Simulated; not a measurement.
# Ga3Mg3La3, PBE: a self-consistent calculation at fixed positions

Program: an electronic-structure code (development build), plane waves with its own PAW datasets. The cell is strained, with displaced atoms. It was generated, and needn't be a real material.

## Input

Lengths are in Å, energies in eV and positions fractional. Keys for the starting density, mixing and convergence are left out.

```yaml
crystal:
  lattice:
    - [7.58599, -0.036878, -0.070473]
    - [-3.824932, 6.560438, 0.058742]
    - [-0.042607, 0.016409, 4.538079]
  atoms:
    - { symbol: Ga, position: [0.340971, 0.674352, 0.452173] }
    - { symbol: Ga, position: [0.679824, 0.354142, 0.53473] }
    - { symbol: Ga, position: [0.986167, 0.986864, 0.001541] }
    - { symbol: Mg, position: [0.237062, 0.995915, 0.504779] }
    - { symbol: Mg, position: [0.764288, 0.759394, 0.505044] }
    - { symbol: Mg, position: [0.00531, 0.240607, 0.511177] }
    - { symbol: La, position: [0.573593, 0.017745, 0.026733] }
    - { symbol: La, position: [0.440936, 0.436482, 0.04949] }
    - { symbol: La, position: [0.007395, 0.593059, 0.980239] }
kpoints:
  mp_grid: { grid: [3, 3, 4], shift: [0.0, 0.5, 0.0] }
magnetization:
  spin_polarized: false
scf:
  occupations: { method: fermi_dirac }
  lower_state_search: "off"
hamiltonian:
  pseudopotentials: { kind: paw }
  xc: pbe
basis:
  ecutwfc: 420
```

## Result

- Free energy: -35874.6809 eV per cell, -3986.0757 eV per atom (its zero depends on the PAW datasets)
- Energy extrapolated to zero smearing: -35874.6179 eV per cell
- Valence electrons: 102
- k-points at the start of the run: 19
- Spin: not polarised

Electrons near each atom are the smooth valence density's integral over a sphere (radii in Å: Ga 1.40, Mg 1.40, La 1.40). The spheres may overlap, only waves up to 11 Å⁻¹ are summed, and the values aren't ionic charges.

| Atom | Electrons |
|---|---|
| Ga 1 | 12.08 |
| Ga 2 | 12.10 |
| Ga 3 | 12.01 |
| Mg 4 | 8.95 |
| Mg 5 | 9.00 |
| Mg 6 | 8.90 |
| La 7 | 8.22 |
| La 8 | 8.23 |
| La 9 | 8.25 |

Long-wave Fourier components of the smooth valence density, as its integral over the cell times exp(-iG·r), in electrons:

| h k l | d, Å | Re | Im |
|---|---|---|---|
| 1 -1 0 | 6.589 | 3.98 | -2.25 |
| 0 1 0 | 6.542 | 2.69 | 2.83 |
| 1 0 0 | 6.535 | 3.78 | 1.82 |
| 0 0 1 | 4.537 | -15.3 | -2.28 |
| 1 -2 0 | 3.796 | 15.2 | -4.24 |
| 2 -1 0 | 3.792 | 18.6 | 5.94 |
| 1 -1 -1 | 3.772 | 1.19 | 0.35 |
| 1 1 0 | 3.765 | 18.5 | -5.70 |
| 1 0 -1 | 3.749 | 11.1 | -3.69 |
| 0 1 1 | 3.741 | 11.6 | 0.54 |
| 0 1 -1 | 3.716 | 4.32 | -0.05 |
| 1 0 1 | 3.705 | 1.62 | 4.86 |
| 1 -1 1 | 3.703 | 11.0 | -1.01 |
| 2 -2 0 | 3.295 | 2.21 | 0.51 |

This state isn't known to be the ground state.
